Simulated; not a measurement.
# TmCu5, PBE: a self-consistent calculation at fixed positions

Program: an electronic-structure code (development build), plane waves with its own PAW datasets. The cell matches entry 1524138 of the Crystallography Open Database, at 0.985 times its volume per atom.

## Input

Lengths are in Å, energies in eV and positions fractional. Keys for the starting density, mixing and convergence are left out.

```yaml
crystal:
  lattice:
    - [0.0, 3.32836339, 3.32836339]
    - [3.32836339, 0.0, 3.32836339]
    - [3.32836339, 3.32836339, 0.0]
  atoms:
    - { symbol: Tm, position: [0.0, 0.0, 0.0] }
    - { symbol: Cu, position: [0.625, 0.625, 0.625] }
    - { symbol: Cu, position: [0.125, 0.625, 0.625] }
    - { symbol: Cu, position: [0.625, 0.625, 0.125] }
    - { symbol: Cu, position: [0.625, 0.125, 0.625] }
    - { symbol: Cu, position: [0.25, 0.25, 0.25] }
  symmetry: { detect: false, time_reversal: true }
kpoints:
  mp_grid: { grid: [5, 5, 5], shift: [0.0, 0.0, 0.0] }
magnetization:
  spin_polarized: true
scf:
  occupations: { method: fermi_dirac, width: 0.0243 }
  lower_state_search: "off"
hamiltonian:
  pseudopotentials: { kind: paw }
  xc: pbe
basis:
  ecutwfc: 420
```

## Result

- Free energy: -46037.1664 eV per cell, -7672.8611 eV per atom (its zero depends on the PAW datasets)
- Energy extrapolated to zero smearing: -46037.1546 eV per cell
- Valence electrons: 118
- k-points at the start of the run: 63
- Spin: collinear
- Total spin moment of the cell: about 1.0 μB

Electrons near each atom are the smooth valence density's integral over a sphere (radii in Å: Tm 1.40, Cu 1.40). The spheres may overlap, only waves up to 11 Å⁻¹ are summed, and the values aren't ionic charges. The spin moments are the program's own, from other spheres that don't overlap.

| Atom | Electrons | Spin moment, μB |
|---|---|---|
| Tm 1 | 21.10 | 1.38 |
| Cu 2 | 19.01 | -0.04 |
| Cu 3 | 19.01 | -0.04 |
| Cu 4 | 19.01 | -0.04 |
| Cu 5 | 19.01 | -0.04 |
| Cu 6 | 18.51 | -0.04 |

Long-wave Fourier components of the smooth valence density, as its integral over the cell times exp(-iG·r), in electrons:

| h k l | d, Å | Re | Im |
|---|---|---|---|
| 0 0 1 | 3.843 | -4.77 | 6.63 |
| 0 1 0 | 3.843 | -4.77 | 6.63 |
| 1 0 0 | 3.843 | -4.77 | 6.63 |
| 1 1 1 | 3.843 | -4.77 | -6.63 |
| 0 1 1 | 3.328 | 1.43 | 0.00 |
| 1 0 1 | 3.328 | 1.43 | 0.00 |
| 1 1 0 | 3.328 | 1.43 | 0.00 |
| 1 2 1 | 2.353 | 26.1 | 0.00 |
| 2 1 1 | 2.353 | 26.1 | 0.00 |
| 0 1 -1 | 2.353 | 26.1 | 0.00 |
| 1 0 -1 | 2.353 | 26.1 | 0.00 |
| 1 1 2 | 2.353 | 26.1 | 0.00 |
| 1 -1 0 | 2.353 | 26.1 | 0.00 |
| 0 1 2 | 2.007 | 27.6 | 27.4 |

This state isn't known to be the ground state. An open f shell has many self-consistent states, and a run often ends in a higher one.
